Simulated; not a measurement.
# SrIPb, HSE06: a self-consistent calculation at fixed positions

Program: an electronic-structure code (development build), plane waves with its own PAW datasets. The cell is a known structure type with other elements put in, then strained and with its atoms displaced. It was generated, and needn't be a real material.

## Input

Lengths are in Å, energies in eV and positions fractional. Keys for the starting density, mixing and convergence are left out.

```yaml
crystal:
  lattice:
    - [4.323561, -0.003206, -0.088576]
    - [-2.164557, 3.780912, 0.039102]
    - [-0.139305, -0.009418, 6.879661]
  atoms:
    - { symbol: Sr, position: [0.621558, 0.225847, 0.427396] }
    - { symbol: I, position: [0.302273, 0.690964, 0.697162] }
    - { symbol: Pb, position: [0.917925, 0.934333, 0.015555] }
kpoints:
  mp_grid: { grid: [3, 3, 2], shift: [0, 0, 0] }
magnetization:
  spin_polarized: false
scf:
  occupations: { method: fermi_dirac, width: 0.0187 }
hamiltonian:
  pseudopotentials: { kind: paw }
  xc: hse06
basis:
  ecutwfc: 420
```

## Result

The hybrid ran on the mesh above. Its free energy and density were then corrected to a 5×5×3 mesh, by adding the change that a PBE run showed between the two meshes.

- Free energy: -22974.9784 eV per cell, -7658.3261 eV per atom (its zero depends on the PAW datasets)
- Valence electrons: 41
- k-points at the start of the run: 10
- Spin: not polarised

Electrons near each atom are the smooth valence density's integral over a sphere (radii in Å: Sr 1.40, I 1.40, Pb 1.40). The spheres may overlap, only waves up to 11 Å⁻¹ are summed, and the values aren't ionic charges.

| Atom | Electrons |
|---|---|
| Sr 1 | 8.08 |
| I 2 | 15.24 |
| Pb 3 | 11.92 |

Long-wave Fourier components of the smooth valence density, as its integral over the cell times exp(-iG·r), in electrons:

| h k l | d, Å | Re | Im |
|---|---|---|---|
| 0 0 1 | 6.875 | -0.17 | 9.45 |
| 0 1 0 | 3.779 | 4.91 | 9.19 |
| 1 -1 0 | 3.754 | -4.70 | 5.13 |
| 1 0 0 | 3.749 | -0.11 | -2.84 |
| 0 0 2 | 3.438 | 2.68 | -4.49 |
| 1 0 -1 | 3.343 | -0.17 | 6.69 |
| 1 -1 -1 | 3.343 | 22.7 | 8.34 |
| 0 1 -1 | 3.316 | 19.6 | 9.18 |
| 0 1 1 | 3.308 | -3.48 | -0.39 |
| 1 -1 1 | 3.249 | 6.50 | -5.57 |
| 1 0 1 | 3.242 | 23.0 | 1.82 |
| 1 0 -2 | 2.581 | 12.5 | 12.5 |
| 1 -1 -2 | 2.579 | 3.97 | -5.95 |
| 0 1 -2 | 2.547 | -0.07 | -7.52 |

This state isn't known to be the ground state.
